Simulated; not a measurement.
# Ga12, r2SCAN: a self-consistent calculation at fixed positions

Program: an electronic-structure code (development build), plane waves with its own PAW datasets. The cell is disordered. It was generated, and needn't be a real material.

## Input

Lengths are in Å, energies in eV and positions fractional. Keys for the starting density, mixing and convergence are left out.

```yaml
crystal:
  lattice:
    - [6.249687, -0.581165, -1.131351]
    - [-0.666571, 5.627454, -0.436991]
    - [0.837827, -1.210581, 7.338456]
  atoms:
    - { symbol: Ga, position: [0.051189, 0.363687, 0.83497] }
    - { symbol: Ga, position: [0.996239, 0.325534, 0.185107] }
    - { symbol: Ga, position: [0.05816, 0.841061, 0.056071] }
    - { symbol: Ga, position: [0.390414, 0.210719, 0.653878] }
    - { symbol: Ga, position: [0.669121, 0.101002, 0.905718] }
    - { symbol: Ga, position: [0.315515, 0.741695, 0.740024] }
    - { symbol: Ga, position: [0.508619, 0.744224, 0.092483] }
    - { symbol: Ga, position: [0.970847, 0.106717, 0.469755] }
    - { symbol: Ga, position: [0.732017, 0.617654, 0.766181] }
    - { symbol: Ga, position: [0.414977, 0.247407, 0.189019] }
    - { symbol: Ga, position: [0.245417, 0.774092, 0.380099] }
    - { symbol: Ga, position: [0.749312, 0.620989, 0.394819] }
kpoints:
  mp_grid: { grid: [3, 4, 3], shift: [0.0, 0.5, 0.5] }
magnetization:
  spin_polarized: false
scf:
  occupations: { method: fermi_dirac, width: 0.1382 }
  lower_state_search: "off"
hamiltonian:
  pseudopotentials: { kind: paw }
  xc: r2scan
basis:
  ecutwfc: 500
```

## Result

- Free energy: -45480.8179 eV per cell, -3790.0682 eV per atom (its zero depends on the PAW datasets)
- Energy extrapolated to zero smearing: -45480.6404 eV per cell
- Valence electrons: 156
- k-points at the start of the run: 18
- Spin: not polarised

Electrons near each atom are the smooth valence density's integral over a sphere (radii in Å: Ga 1.40). The spheres may overlap, only waves up to 11 Å⁻¹ are summed, and the values aren't ionic charges.

| Atom | Electrons |
|---|---|
| Ga 1 | 11.93 |
| Ga 2 | 11.96 |
| Ga 3 | 11.81 |
| Ga 4 | 11.82 |
| Ga 5 | 11.87 |
| Ga 6 | 11.85 |
| Ga 7 | 11.77 |
| Ga 8 | 11.79 |
| Ga 9 | 11.83 |
| Ga 10 | 11.75 |
| Ga 11 | 11.85 |
| Ga 12 | 11.76 |

Long-wave Fourier components of the smooth valence density, as its integral over the cell times exp(-iG·r), in electrons:

| h k l | d, Å | Re | Im |
|---|---|---|---|
| 0 0 1 | 7.212 | 10.2 | 0.10 |
| 1 0 0 | 6.227 | 3.05 | -7.09 |
| 0 1 0 | 5.381 | -1.42 | 4.07 |
| 0 1 -1 | 4.988 | -0.75 | 2.12 |
| 1 0 -1 | 4.971 | 0.15 | 11.9 |
| 1 -1 0 | 4.577 | -3.61 | 1.16 |
| 1 0 1 | 4.492 | -7.35 | -3.51 |
| 1 -1 1 | 4.154 | -16.4 | 5.11 |
| 0 1 1 | 3.854 | 3.14 | -3.56 |
| 1 1 0 | 3.704 | -1.70 | -18.7 |
| 1 1 -1 | 3.676 | -2.27 | 17.6 |
| 1 -1 -1 | 3.628 | -9.80 | 17.7 |
| 0 0 2 | 3.606 | -14.3 | 2.93 |
| 0 1 -2 | 3.444 | 34.8 | 12.8 |

This state isn't known to be the ground state.
